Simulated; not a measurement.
# O2Pa2Br6, r2SCAN: a self-consistent calculation at fixed positions

Program: an electronic-structure code (development build), plane waves with its own PAW datasets. The cell matches entry 2106490 of the Crystallography Open Database, at 1.028 times its volume per atom.

## Input

Lengths are in Å, energies in eV and positions fractional. Keys for the starting density, mixing and convergence are left out.

```yaml
crystal:
  lattice:
    - [0.0, 3.906901, 0.0]
    - [8.53392, -1.953451, 0.0]
    - [3.782054, 0.0, -8.628045]
  atoms:
    - { symbol: O, position: [0.731, 0.462, 0.579] }
    - { symbol: O, position: [0.269, 0.538, 0.421] }
    - { symbol: Pa, position: [0.196, 0.392, 0.6849] }
    - { symbol: Pa, position: [0.804, 0.608, 0.3151] }
    - { symbol: Br, position: [0.33, 0.66, 0.7505] }
    - { symbol: Br, position: [0.67, 0.34, 0.2495] }
    - { symbol: Br, position: [0.6169, 0.2338, 0.9341] }
    - { symbol: Br, position: [0.3831, 0.7662, 0.0659] }
    - { symbol: Br, position: [0.0479, 0.0958, 0.6497] }
    - { symbol: Br, position: [0.9521, 0.9042, 0.3503] }
kpoints:
  mp_grid: { grid: [5, 3, 2], shift: [0.0, 0.5, 0.5] }
magnetization:
  spin_polarized: false
scf:
  occupations: { method: fermi_dirac }
  lower_state_search: "off"
hamiltonian:
  pseudopotentials: { kind: paw }
  xc: r2scan
total_charge: 1
basis:
  ecutwfc: 500
```

## Result

- Free energy: -45230.4959 eV per cell, -4523.0496 eV per atom (its zero depends on the PAW datasets)
- Energy extrapolated to zero smearing: -45230.3888 eV per cell
- Valence electrons: 79
- k-points at the start of the run: 15
- Spin: not polarised

Electrons near each atom are the smooth valence density's integral over a sphere (radii in Å: O 0.95, Pa 1.40, Br 1.40). The spheres may overlap, only waves up to 11 Å⁻¹ are summed, and the values aren't ionic charges.

| Atom | Electrons |
|---|---|
| O 1 | 5.83 |
| O 2 | 5.83 |
| Pa 3 | 9.74 |
| Pa 4 | 9.74 |
| Br 5 | 6.06 |
| Br 6 | 6.06 |
| Br 7 | 6.03 |
| Br 8 | 6.03 |
| Br 9 | 6.01 |
| Br 10 | 6.01 |

Long-wave Fourier components of the smooth valence density, as its integral over the cell times exp(-iG·r), in electrons:

| h k l | d, Å | Re | Im |
|---|---|---|---|
| 0 0 1 | 8.628 | -14.9 | 0.00 |
| 0 1 0 | 7.816 | -23.1 | 0.00 |
| 0 1 1 | 7.475 | 25.1 | 0.00 |
| 0 1 -1 | 4.896 | -0.50 | 0.00 |
| 0 1 2 | 4.648 | -1.39 | 0.00 |
| 0 0 2 | 4.314 | -10.2 | 0.00 |
| 0 2 1 | 4.260 | -18.9 | 0.00 |
| 0 2 0 | 3.908 | 3.35 | 0.00 |
| 1 -1 0 | 3.790 | 0.98 | 0.00 |
| 1 0 0 | 3.790 | 0.98 | 0.00 |
| 0 2 2 | 3.738 | 7.33 | 0.00 |
| 1 -1 -1 | 3.602 | 2.28 | 0.00 |
| 1 0 1 | 3.602 | 2.28 | 0.00 |
| 1 0 -1 | 3.352 | -19.6 | 0.00 |

This state isn't known to be the ground state.
